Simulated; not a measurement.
# Bi2Pd4S8Li2, a composed functional: a self-consistent calculation at fixed positions

Program: an electronic-structure code (development build), plane waves with its own PAW datasets. The cell is a known structure type with other elements put in, at an estimated volume. It was generated, and needn't be a real material.

## Input

Lengths are in Å, energies in eV and positions fractional. Keys for the starting density, mixing and convergence are left out.

```yaml
crystal:
  lattice:
    - [7.956524, 0.0, 0.0]
    - [0.0, 7.956524, 0.0]
    - [0.0, 0.0, 5.014721]
  atoms:
    - { symbol: Bi, position: [0.25, 0.25, 0.4956] }
    - { symbol: Bi, position: [0.75, 0.75, 0.5044] }
    - { symbol: Pd, position: [0.0, 0.0, 0.0] }
    - { symbol: Pd, position: [0.5, 0.0, 0.0] }
    - { symbol: Pd, position: [0.5, 0.5, 0.0] }
    - { symbol: Pd, position: [0.0, 0.5, 0.0] }
    - { symbol: S, position: [0.25, 0.9778, 0.235] }
    - { symbol: S, position: [0.5222, 0.25, 0.235] }
    - { symbol: S, position: [0.25, 0.5222, 0.235] }
    - { symbol: S, position: [0.9778, 0.25, 0.235] }
    - { symbol: S, position: [0.75, 0.0222, 0.765] }
    - { symbol: S, position: [0.0222, 0.75, 0.765] }
    - { symbol: S, position: [0.75, 0.4778, 0.765] }
    - { symbol: S, position: [0.4778, 0.75, 0.765] }
    - { symbol: Li, position: [0.75, 0.25, 0.5] }
    - { symbol: Li, position: [0.25, 0.75, 0.5] }
kpoints:
  mp_grid: { grid: [3, 3, 4], shift: [0.0, 0.0, 0.0] }
magnetization:
  spin_polarized: false
scf:
  occupations: { method: fermi_dirac }
  lower_state_search: "off"
hamiltonian:
  pseudopotentials: { kind: paw }
  xc: { exchange: { pbe: 0.25, rpw86: 0.75 }, correlation: pbe }
basis:
  ecutwfc: 420
```

## Result

- Free energy: -60668.3007 eV per cell, -3791.7688 eV per atom (its zero depends on the PAW datasets)
- Energy extrapolated to zero smearing: -60668.2961 eV per cell
- Valence electrons: 156
- k-points at the start of the run: 9
- Spin: not polarised

Electrons near each atom are the smooth valence density's integral over a sphere (radii in Å: Bi 1.40, Pd 1.40, S 1.32, Li 1.40). The spheres may overlap, only waves up to 11 Å⁻¹ are summed, and the values aren't ionic charges.

| Atom | Electrons |
|---|---|
| Bi 1 | 12.91 |
| Bi 2 | 12.91 |
| Pd 3 | 17.53 |
| Pd 4 | 17.53 |
| Pd 5 | 17.53 |
| Pd 6 | 17.53 |
| S 7 | 5.55 |
| S 8 | 5.55 |
| S 9 | 5.55 |
| S 10 | 5.55 |
| S 11 | 5.55 |
| S 12 | 5.55 |
| S 13 | 5.55 |
| S 14 | 5.55 |
| Li 15 | 3.45 |
| Li 16 | 3.45 |

Long-wave Fourier components of the smooth valence density, as its integral over the cell times exp(-iG·r), in electrons:

| h k l | d, Å | Re | Im |
|---|---|---|---|
| 1 1 0 | 5.626 | -13.8 | 0.00 |
| 1 -1 0 | 5.626 | 13.8 | 0.00 |
| 0 0 1 | 5.015 | 36.4 | 0.00 |
| 0 1 1 | 4.242 | -14.2 | 0.00 |
| 0 1 -1 | 4.242 | 14.2 | 0.00 |
| 1 0 1 | 4.242 | -14.2 | 0.00 |
| 1 0 -1 | 4.242 | 14.2 | 0.00 |
| 0 2 0 | 3.978 | 30.2 | 0.00 |
| 2 0 0 | 3.978 | 30.2 | 0.00 |
| 1 1 1 | 3.744 | 15.1 | 0.00 |
| 1 1 -1 | 3.744 | 15.1 | 0.00 |
| 1 -1 1 | 3.744 | -15.1 | 0.00 |
| 1 -1 -1 | 3.744 | -15.1 | 0.00 |
| 0 2 1 | 3.117 | 68.1 | 0.00 |

This state isn't known to be the ground state.
